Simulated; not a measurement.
# ThF6Rb2, LDA: a self-consistent calculation at fixed positions

Program: an electronic-structure code (development build), plane waves with its own PAW datasets. The cell is a known structure type with other elements put in, at an estimated volume. It was generated, and needn't be a real material.

## Input

Lengths are in Å, energies in eV and positions fractional. Keys for the starting density, mixing and convergence are left out.

```yaml
crystal:
  lattice:
    - [6.317758, 0.0, 0.0]
    - [-3.158879, 5.471339, 0.0]
    - [0.0, 0.0, 4.959245]
  atoms:
    - { symbol: Th, position: [0.0, 0.0, 0.0] }
    - { symbol: F, position: [0.167, 0.833, 0.206] }
    - { symbol: F, position: [0.167, 0.334, 0.206] }
    - { symbol: F, position: [0.666, 0.833, 0.206] }
    - { symbol: F, position: [0.833, 0.167, 0.794] }
    - { symbol: F, position: [0.334, 0.167, 0.794] }
    - { symbol: F, position: [0.833, 0.666, 0.794] }
    - { symbol: Rb, position: [0.3333, 0.6667, 0.691] }
    - { symbol: Rb, position: [0.6667, 0.3333, 0.309] }
kpoints:
  mp_grid: { grid: [4, 4, 4], shift: [0.0, 0.0, 0.5] }
magnetization:
  spin_polarized: false
scf:
  occupations: { method: fermi_dirac }
  lower_state_search: "off"
hamiltonian:
  pseudopotentials: { kind: paw }
  xc: lda
basis:
  ecutwfc: 420
```

## Result

- Free energy: -23990.0185 eV per cell, -2665.5576 eV per atom (its zero depends on the PAW datasets)
- Energy extrapolated to zero smearing: -23990.0185 eV per cell
- Valence electrons: 72
- k-points at the start of the run: 20
- Spin: not polarised

Electrons near each atom are the smooth valence density's integral over a sphere (radii in Å: Th 1.40, F 0.96, Rb 1.40). The spheres may overlap, only waves up to 11 Å⁻¹ are summed, and the values aren't ionic charges.

| Atom | Electrons |
|---|---|
| Th 1 | 9.29 |
| F 2 | 6.74 |
| F 3 | 6.74 |
| F 4 | 6.74 |
| F 5 | 6.74 |
| F 6 | 6.74 |
| F 7 | 6.74 |
| Rb 8 | 7.43 |
| Rb 9 | 7.43 |

Long-wave Fourier components of the smooth valence density, as the integral over the cell of the density times exp(-iG·r), in electrons:

| h k l | d, Å | Re | Im |
|---|---|---|---|
| 0 1 0 | 5.471 | 7.83 | 0.00 |
| 1 0 0 | 5.471 | 7.83 | 0.00 |
| 1 -1 0 | 5.471 | 7.82 | 0.00 |
| 0 0 1 | 4.959 | 13.6 | 0.00 |
| 0 1 1 | 3.675 | 10.8 | 0.00 |
| 0 1 -1 | 3.675 | 7.30 | 0.00 |
| 1 0 1 | 3.675 | 7.30 | 0.00 |
| 1 0 -1 | 3.675 | 10.8 | 0.00 |
| 1 -1 1 | 3.675 | 10.8 | 0.00 |
| 1 -1 -1 | 3.675 | 7.30 | 0.00 |
| 1 1 0 | 3.159 | 1.95 | 0.00 |
| 1 -2 0 | 3.159 | 1.95 | 0.00 |
| 2 -1 0 | 3.159 | 1.95 | 0.00 |
| 0 2 0 | 2.736 | -16.1 | 0.00 |

This state isn't known to be the ground state.
